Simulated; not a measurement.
# Mg2C2Ni6, r2SCAN: a self-consistent calculation at fixed positions

Program: an electronic-structure code (development build), plane waves with its own PAW datasets. The cell is strained, with displaced atoms. It was generated, and needn't be a real material.

## Input

Lengths are in Å, energies in eV and positions fractional. Keys for the starting density, mixing and convergence are left out.

```yaml
crystal:
  lattice:
    - [7.33793, 0.000166, -0.001958]
    - [8.3e-05, 3.668748, 0.002251]
    - [-0.000979, 0.002251, 3.670979]
  atoms:
    - { symbol: Mg, position: [0.972537, 0.020783, 0.025018] }
    - { symbol: Mg, position: [0.500679, 0.032814, 0.004639] }
    - { symbol: C, position: [0.242857, 0.521505, 0.538416] }
    - { symbol: C, position: [0.748297, 0.515653, 0.4942] }
    - { symbol: Ni, position: [0.015465, 0.568288, 0.495481] }
    - { symbol: Ni, position: [0.486281, 0.503303, 0.475506] }
    - { symbol: Ni, position: [0.245479, 0.98399, 0.475013] }
    - { symbol: Ni, position: [0.759122, 0.00934, 0.473313] }
    - { symbol: Ni, position: [0.250695, 0.519393, 0.964914] }
    - { symbol: Ni, position: [0.740817, 0.524664, 0.986217] }
kpoints:
  mp_grid: { grid: [3, 5, 5], shift: [0.0, 0.0, 0.0] }
magnetization:
  spin_polarized: false
scf:
  occupations: { method: fermi_dirac, width: 0.0761 }
  lower_state_search: "off"
hamiltonian:
  pseudopotentials: { kind: paw }
  xc: r2scan
basis:
  ecutwfc: 500
```

## Result

- Free energy: -39426.6388 eV per cell, -3942.6639 eV per atom (its zero depends on the PAW datasets)
- Energy extrapolated to zero smearing: -39426.5819 eV per cell
- Valence electrons: 136
- k-points at the start of the run: 38
- Spin: not polarised

Electrons near each atom are the smooth valence density's integral over a sphere (radii in Å: Mg 1.40, C 1.06, Ni 1.38). The spheres may overlap, only waves up to 11 Å⁻¹ are summed, and the values aren't ionic charges.

| Atom | Electrons |
|---|---|
| Mg 1 | 9.54 |
| Mg 2 | 9.48 |
| C 3 | 5.05 |
| C 4 | 4.31 |
| Ni 5 | 18.78 |
| Ni 6 | 18.55 |
| Ni 7 | 18.70 |
| Ni 8 | 18.66 |
| Ni 9 | 18.88 |
| Ni 10 | 18.65 |

Long-wave Fourier components of the smooth valence density, as its integral over the cell times exp(-iG·r), in electrons:

| h k l | d, Å | Re | Im |
|---|---|---|---|
| 1 0 0 | 7.338 | 0.37 | -1.54 |
| 0 0 1 | 3.671 | -19.5 | -3.85 |
| 2 0 0 | 3.669 | -20.4 | 1.22 |
| 0 1 0 | 3.669 | -18.3 | 9.28 |
| 1 0 -1 | 3.284 | -5.27 | 3.56 |
| 1 0 1 | 3.282 | 0.21 | 4.74 |
| 1 1 0 | 3.281 | 6.00 | 9.97 |
| 1 -1 0 | 3.281 | 0.62 | -2.18 |
| 0 1 1 | 2.597 | -9.26 | -12.6 |
| 2 0 -1 | 2.596 | -8.98 | 4.34 |
| 2 0 1 | 2.594 | -7.18 | -3.07 |
| 2 1 0 | 2.594 | -5.66 | 3.30 |
| 2 -1 0 | 2.594 | -9.00 | 5.77 |
| 0 1 -1 | 2.593 | -8.31 | 2.08 |

This state isn't known to be the ground state.
